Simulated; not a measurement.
# Al2O2Cl2, PBE: a self-consistent calculation at fixed positions

Program: an electronic-structure code (development build), plane waves with its own PAW datasets. The cell is a known structure type with other elements put in, then strained and with its atoms displaced. It was generated, and needn't be a real material.

## Input

Lengths are in Å, energies in eV and positions fractional. Keys for the starting density, mixing and convergence are left out.

```yaml
crystal:
  lattice:
    - [3.509638, -0.004038, 0.004003]
    - [-0.004038, 3.501661, 0.007291]
    - [0.008282, 0.015085, 7.284042]
  atoms:
    - { symbol: Al, position: [0.941626, 0.483991, 0.139235] }
    - { symbol: Al, position: [0.506593, 0.025856, 0.846279] }
    - { symbol: O, position: [0.968341, 0.948961, 0.003454] }
    - { symbol: O, position: [0.506905, 0.54339, 0.018979] }
    - { symbol: Cl, position: [0.994866, 0.481855, 0.680292] }
    - { symbol: Cl, position: [0.525538, 0.980427, 0.320295] }
kpoints:
  mp_grid: { grid: [5, 5, 3], shift: [0.0, 0.5, 0.5] }
magnetization:
  spin_polarized: false
scf:
  occupations: { method: fermi_dirac }
  lower_state_search: "off"
hamiltonian:
  pseudopotentials: { kind: paw }
  xc: pbe
basis:
  ecutwfc: 420
```

## Result

- Free energy: -4372.6666 eV per cell, -728.7778 eV per atom (its zero depends on the PAW datasets)
- Energy extrapolated to zero smearing: -4372.6568 eV per cell
- Valence electrons: 32
- k-points at the start of the run: 38
- Spin: not polarised

Electrons near each atom are the smooth valence density's integral over a sphere (radii in Å: Al 1.40, O 0.95, Cl 1.28). The spheres may overlap, only waves up to 11 Å⁻¹ are summed, and the values aren't ionic charges.

| Atom | Electrons |
|---|---|
| Al 1 | 2.77 |
| Al 2 | 2.00 |
| O 3 | 5.75 |
| O 4 | 5.78 |
| Cl 5 | 6.20 |
| Cl 6 | 6.22 |

Long-wave Fourier components of the smooth valence density, as its integral over the cell times exp(-iG·r), in electrons:

| h k l | d, Å | Re | Im |
|---|---|---|---|
| 0 0 1 | 7.284 | 8.83 | -0.74 |
| 0 0 2 | 3.642 | 4.20 | -1.38 |
| 1 0 0 | 3.510 | -0.12 | 2.36 |
| 0 1 0 | 3.502 | -0.05 | 2.69 |
| 1 0 1 | 3.165 | 0.59 | 7.63 |
| 0 1 1 | 3.161 | 0.92 | -3.10 |
| 1 0 -1 | 3.159 | -0.68 | -5.72 |
| 0 1 -1 | 3.151 | -1.17 | 8.33 |
| 1 0 2 | 2.530 | -0.12 | -2.88 |
| 0 1 2 | 2.529 | -0.15 | 7.32 |
| 1 0 -2 | 2.524 | 0.16 | 4.08 |
| 0 1 -2 | 2.519 | 0.20 | -2.74 |
| 1 -1 0 | 2.482 | 2.73 | 1.23 |
| 1 1 0 | 2.476 | 2.11 | 0.43 |

This state isn't known to be the ground state.
